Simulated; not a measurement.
# O, PBE: a self-consistent calculation at fixed positions

Program: an electronic-structure code (development build), plane waves with its own PAW datasets. The system is an isolated atom, molecule or cluster in a periodic box.

## Input

Lengths are in Å, energies in eV and positions fractional. Keys for the starting density, mixing and convergence are left out.

```yaml
crystal:
  lattice:
    - [9.747372, 0.0, 0.0]
    - [0.0, 8.689159, 0.0]
    - [0.0, 0.0, 9.038746]
  atoms:
    - { symbol: O, position: [0.900198, 0.372954, 0.812306] }
kpoints:
  mp_grid: { grid: [1, 1, 1], shift: [0.0, 0.0, 0.0] }
magnetization:
  spin_polarized: false
scf:
  occupations: { method: fermi_dirac }
  lower_state_search: "off"
hamiltonian:
  pseudopotentials: { kind: paw }
  xc: pbe
basis:
  ecutwfc: 420
```

## Result

- Free energy: -560.3392 eV per cell, -560.3392 eV per atom (its zero depends on the PAW datasets)
- Energy extrapolated to zero smearing: -560.1482 eV per cell
- Valence electrons: 6
- k-points at the start of the run: 1
- Spin: not polarised

Electrons near each atom are the smooth valence density's integral over a sphere (radii in Å: O 0.95). The spheres may overlap, only waves up to 11 Å⁻¹ are summed, and the values aren't ionic charges.

| Atom | Electrons |
|---|---|
| O 1 | 5.00 |

Long-wave Fourier components of the smooth valence density, as its integral over the cell times exp(-iG·r), in electrons:

| h k l | d, Å | Re | Im |
|---|---|---|---|
| 1 0 0 | 9.747 | 4.68 | 3.39 |
| 0 0 1 | 9.039 | 2.19 | 5.31 |
| 0 1 0 | 8.689 | -4.00 | -4.10 |
| 1 0 1 | 6.628 | -1.29 | 5.39 |
| 1 0 -1 | 6.628 | 4.71 | -2.90 |
| 1 1 0 | 6.486 | -0.80 | -5.46 |
| 1 -1 0 | 6.486 | -5.44 | 0.94 |
| 0 1 1 | 6.264 | 2.17 | -5.04 |
| 0 1 -1 | 6.264 | -5.09 | 2.04 |
| 1 1 1 | 5.270 | 4.55 | -2.71 |
| 1 1 -1 | 5.270 | -5.13 | -1.29 |
| 1 -1 1 | 5.270 | -2.82 | -4.48 |
| 1 -1 -1 | 5.270 | -1.16 | 5.17 |
| 2 0 0 | 4.874 | 1.61 | 4.93 |

This state isn't known to be the ground state.
